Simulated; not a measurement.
# SnBr2, PBE with spin-orbit coupling: a self-consistent calculation at fixed positions

Program: an electronic-structure code (development build), plane waves with its own PAW datasets. The cell is a crystal's, with a point defect. It was generated, and needn't be a real material.

## Input

Lengths are in Å, energies in eV and positions fractional. Keys for the starting density, mixing and convergence are left out.

```yaml
crystal:
  lattice:
    - [4.035265, 0.000139, 0.031408]
    - [-2.017512, 3.463726, 0.012814]
    - [0.050894, 0.05336, 6.198095]
  atoms:
    - { symbol: Sn, position: [0.034322, 0.022797, 0.972174] }
    - { symbol: Br, position: [0.273673, 0.591858, 0.257518] }
    - { symbol: Br, position: [0.66569, 0.357791, 0.779461] }
kpoints:
  mp_grid: { grid: [5, 5, 3], shift: [0.0, 0.5, 0.5] }
magnetization:
  noncollinear: true
  spin_orbit: true
scf:
  occupations: { method: fermi_dirac }
hamiltonian:
  pseudopotentials: { kind: paw_fr }
  xc: pbe
basis:
  ecutwfc: 420
```

## Result

- Free energy: -11594.1525 eV per cell, -3864.7175 eV per atom (its zero depends on the PAW datasets)
- Energy extrapolated to zero smearing: -11594.1524 eV per cell
- Valence electrons: 28
- k-points at the start of the run: 38
- Spin: spinor wavefunctions, with every site's spin moment under 0.01 μB

Electrons near each atom are the smooth valence density's integral over a sphere (radii in Å: Sn 1.40, Br 1.40). The spheres may overlap, only waves up to 11 Å⁻¹ are summed, and the values aren't ionic charges.

| Atom | Electrons |
|---|---|
| Sn 1 | 12.31 |
| Br 2 | 6.11 |
| Br 3 | 6.28 |

Long-wave Fourier components of the smooth valence density, as its integral over the cell times exp(-iG·r), in electrons:

| h k l | d, Å | Re | Im |
|---|---|---|---|
| 0 0 1 | 6.197 | 12.5 | 1.87 |
| 1 -1 0 | 3.487 | 6.28 | -0.73 |
| 1 0 0 | 3.486 | 6.50 | -2.35 |
| 0 1 0 | 3.463 | 3.69 | -2.10 |
| 0 0 2 | 3.098 | 2.05 | 4.26 |
| 1 0 1 | 3.068 | 2.56 | -0.76 |
| 1 -1 1 | 3.046 | 13.5 | 0.42 |
| 0 1 1 | 3.045 | 11.8 | 0.47 |
| 1 -1 -1 | 3.032 | 2.49 | -2.82 |
| 1 0 -1 | 3.010 | 12.6 | -1.44 |
| 0 1 -1 | 3.002 | 3.73 | -3.67 |
| 1 0 2 | 2.342 | 6.88 | 0.84 |
| 0 1 2 | 2.329 | 8.80 | 1.18 |
| 1 -1 2 | 2.322 | 7.71 | 1.48 |

This state isn't known to be the ground state.
